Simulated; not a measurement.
# Lu2Se6, a composed functional: a self-consistent calculation at fixed positions

Program: an electronic-structure code (development build), plane waves with its own PAW datasets. The system is an isolated atom, molecule or cluster in a periodic box.

## Input

Lengths are in Å, energies in eV and positions fractional. Keys for the starting density, mixing and convergence are left out.

```yaml
crystal:
  lattice:
    - [13.241287, 0.0, 0.0]
    - [0.0, 13.241287, 0.0]
    - [0.0, 0.0, 13.241287]
  atoms:
    - { symbol: Lu, position: [0.5, 0.5, 0.5] }
    - { symbol: Se, position: [0.5, 0.289785171, 0.5] }
    - { symbol: Se, position: [0.5, 0.5, 0.710214829] }
    - { symbol: Se, position: [0.5, 0.710214829, 0.5] }
    - { symbol: Se, position: [0.5, 0.5, 0.289785171] }
    - { symbol: Se, position: [0.289785171, 0.5, 0.5] }
    - { symbol: Se, position: [0.710214829, 0.5, 0.5] }
    - { symbol: Lu, position: [0.289785171, 0.710214829, 0.5] }
kpoints:
  mp_grid: { grid: [1, 1, 1], shift: [0.0, 0.0, 0.0] }
magnetization:
  spin_polarized: false
scf:
  occupations: { method: fermi_dirac }
  lower_state_search: "off"
hamiltonian:
  pseudopotentials: { kind: paw }
  xc: { exchange: { pbe: 0.49, rpbe: 0.51 }, correlation: lda }
basis:
  ecutwfc: 420
```

## Result

- Free energy: -62706.9961 eV per cell, -7838.3745 eV per atom (its zero depends on the PAW datasets)
- Energy extrapolated to zero smearing: -62706.6606 eV per cell
- Valence electrons: 146
- k-points at the start of the run: 1
- Spin: not polarised

Electrons near each atom are the smooth valence density's integral over a sphere (radii in Å: Lu 1.40, Se 1.40). The spheres may overlap, only waves up to 11 Å⁻¹ are summed, and the values aren't ionic charges.

| Atom | Electrons |
|---|---|
| Lu 1 | 22.87 |
| Se 2 | 14.65 |
| Se 3 | 14.66 |
| Se 4 | 14.88 |
| Se 5 | 14.66 |
| Se 6 | 14.88 |
| Se 7 | 14.65 |
| Lu 8 | 22.67 |

Long-wave Fourier components of the smooth valence density, as its integral over the cell times exp(-iG·r), in electrons:

| h k l | d, Å | Re | Im |
|---|---|---|---|
| 0 0 1 | 13.241 | -119 | 0.00 |
| 0 1 0 | 13.241 | -101 | 23.1 |
| 1 0 0 | 13.241 | -101 | -23.1 |
| 0 1 1 | 9.363 | 75.4 | -22.6 |
| 0 1 -1 | 9.363 | 75.4 | -22.6 |
| 1 0 1 | 9.363 | 75.4 | 22.6 |
| 1 0 -1 | 9.363 | 75.4 | 22.6 |
| 1 1 0 | 9.363 | 92.6 | 0.00 |
| 1 -1 0 | 9.363 | 49.1 | 11.7 |
| 1 1 1 | 7.645 | -68.0 | 0.00 |
| 1 1 -1 | 7.645 | -68.0 | 0.00 |
| 1 -1 1 | 7.645 | -25.3 | -11.4 |
| 1 -1 -1 | 7.645 | -25.3 | -11.4 |
| 0 0 2 | 6.621 | 77.9 | 0.00 |

This state isn't known to be the ground state.
